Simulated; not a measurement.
# Cs2CdCl4, a composed functional: a self-consistent calculation at fixed positions

Program: an electronic-structure code (development build), plane waves with its own PAW datasets. The cell is strained, with displaced atoms. It was generated, and needn't be a real material.

## Input

Lengths are in Å, energies in eV and positions fractional. Keys for the starting density, mixing and convergence are left out.

```yaml
crystal:
  lattice:
    - [-0.001704, 5.224344, -0.007807]
    - [5.195851, -0.001704, -0.001733]
    - [2.599854, 2.623847, -8.352036]
  atoms:
    - { symbol: Cs, position: [0.361788, 0.360134, 0.283926] }
    - { symbol: Cs, position: [0.687677, 0.587639, 0.713601] }
    - { symbol: Cd, position: [0.935044, 0.05505, 0.001617] }
    - { symbol: Cl, position: [0.185054, 0.21261, 0.692724] }
    - { symbol: Cl, position: [0.8997, 0.847814, 0.306558] }
    - { symbol: Cl, position: [0.400561, 0.970393, 0.993522] }
    - { symbol: Cl, position: [0.97301, 0.472442, 0.99759] }
kpoints:
  mp_grid: { grid: [2, 2, 1], shift: [0, 0, 0] }
magnetization:
  spin_polarized: false
scf:
  occupations: { method: fermi_dirac }
hamiltonian:
  pseudopotentials: { kind: paw }
  xc:
    exchange: hjs_pbesol
    correlation: pbesol
    exx: { coeff: 0.306, omega: 0.277 }
basis:
  ecutwfc: 420
```

## Result

The hybrid ran on the mesh above. Its free energy and density were then corrected to a 4×4×2 mesh, by adding the change that a PBEsol run showed between the two meshes.

- Free energy: -23735.2612 eV per cell, -3390.7516 eV per atom (its zero depends on the PAW datasets)
- Valence electrons: 66
- k-points at the start of the run: 4
- Spin: not polarised

Electrons near each atom are the smooth valence density's integral over a sphere (radii in Å: Cs 1.40, Cd 1.40, Cl 1.28). The spheres may overlap, only waves up to 11 Å⁻¹ are summed, and the values aren't ionic charges.

| Atom | Electrons |
|---|---|
| Cs 1 | 6.69 |
| Cs 2 | 6.70 |
| Cd 3 | 18.84 |
| Cl 4 | 6.24 |
| Cl 5 | 6.23 |
| Cl 6 | 6.27 |
| Cl 7 | 6.40 |

Long-wave Fourier components of the smooth valence density, as its integral over the cell times exp(-iG·r), in electrons:

| h k l | d, Å | Re | Im |
|---|---|---|---|
| 0 0 1 | 8.347 | 23.8 | 0.15 |
| 1 0 1 | 4.990 | 13.9 | 3.81 |
| 1 0 0 | 4.982 | 17.2 | 3.44 |
| 0 1 1 | 4.962 | 18.1 | -8.12 |
| 0 1 0 | 4.960 | 11.7 | -7.95 |
| 0 0 2 | 4.174 | 9.24 | 0.05 |
| 1 0 2 | 3.815 | 13.5 | 5.01 |
| 1 0 -1 | 3.803 | 14.2 | 5.35 |
| 0 1 2 | 3.799 | 14.1 | -2.13 |
| 0 1 -1 | 3.796 | 12.2 | -2.24 |
| 1 -1 0 | 3.685 | 18.8 | 5.23 |
| 1 1 1 | 3.683 | 24.4 | -8.08 |
| 1 -1 1 | 3.373 | -1.36 | 7.94 |
| 1 1 2 | 3.373 | 4.11 | -3.35 |

This state isn't known to be the ground state.
